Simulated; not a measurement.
# Sc2F6, r2SCAN: a self-consistent calculation at fixed positions

Program: an electronic-structure code (development build), plane waves with its own PAW datasets. The cell matches entry 1529440 of the Crystallography Open Database, at 1.004 times its volume per atom.

## Input

Lengths are in Å, energies in eV and positions fractional. Keys for the starting density, mixing and convergence are left out.

```yaml
crystal:
  lattice:
    - [2.52540012, 1.45803747, 4.75905058]
    - [-2.52540012, 1.45803747, 4.75905058]
    - [0.0, -2.91607495, 4.75905058]
  atoms:
    - { symbol: Sc, position: [0.0, 0.0, 0.0] }
    - { symbol: Sc, position: [0.5, 0.5, 0.5] }
    - { symbol: F, position: [0.8809, 0.25, 0.6191] }
    - { symbol: F, position: [0.6191, 0.8809, 0.25] }
    - { symbol: F, position: [0.25, 0.6191, 0.8809] }
    - { symbol: F, position: [0.1191, 0.75, 0.3809] }
    - { symbol: F, position: [0.3809, 0.1191, 0.75] }
    - { symbol: F, position: [0.75, 0.3809, 0.1191] }
kpoints:
  mp_grid: { grid: [4, 4, 4], shift: [0.5, 0.5, 0.5] }
magnetization:
  spin_polarized: false
scf:
  occupations: { method: fermi_dirac }
  lower_state_search: "off"
hamiltonian:
  pseudopotentials: { kind: paw }
  xc: r2scan
basis:
  ecutwfc: 500
```

## Result

- Free energy: -9156.2601 eV per cell, -1144.5325 eV per atom (its zero depends on the PAW datasets)
- Energy extrapolated to zero smearing: -9156.2601 eV per cell
- Valence electrons: 64
- k-points at the start of the run: 10
- Spin: not polarised

Electrons near each atom are the smooth valence density's integral over a sphere (radii in Å: Sc 1.40, F 0.96). The spheres may overlap, only waves up to 11 Å⁻¹ are summed, and the values aren't ionic charges.

| Atom | Electrons |
|---|---|
| Sc 1 | 10.22 |
| Sc 2 | 10.22 |
| F 3 | 6.79 |
| F 4 | 6.79 |
| F 5 | 6.79 |
| F 6 | 6.79 |
| F 7 | 6.79 |
| F 8 | 6.79 |

Long-wave Fourier components of the smooth valence density, as its integral over the cell times exp(-iG·r), in electrons:

| h k l | d, Å | Re | Im |
|---|---|---|---|
| 1 0 1 | 3.730 | 18.7 | 0.00 |
| 0 1 1 | 3.730 | 18.7 | 0.00 |
| 1 1 0 | 3.730 | 18.7 | 0.00 |
| 2 1 1 | 2.765 | 7.78 | 0.00 |
| 1 1 2 | 2.765 | 7.78 | 0.00 |
| 1 2 1 | 2.765 | 7.78 | 0.00 |
| 0 1 -1 | 2.525 | -3.49 | 0.00 |
| 1 0 -1 | 2.525 | -3.49 | 0.00 |
| 1 -1 0 | 2.525 | -3.49 | 0.00 |
| 2 2 2 | 2.380 | -18.4 | 0.00 |
| 1 0 2 | 2.231 | 22.1 | 0.00 |
| 0 2 1 | 2.231 | 22.1 | 0.00 |
| 2 0 1 | 2.231 | -22.1 | 0.00 |
| 2 1 0 | 2.231 | 22.1 | 0.00 |

This state isn't known to be the ground state.
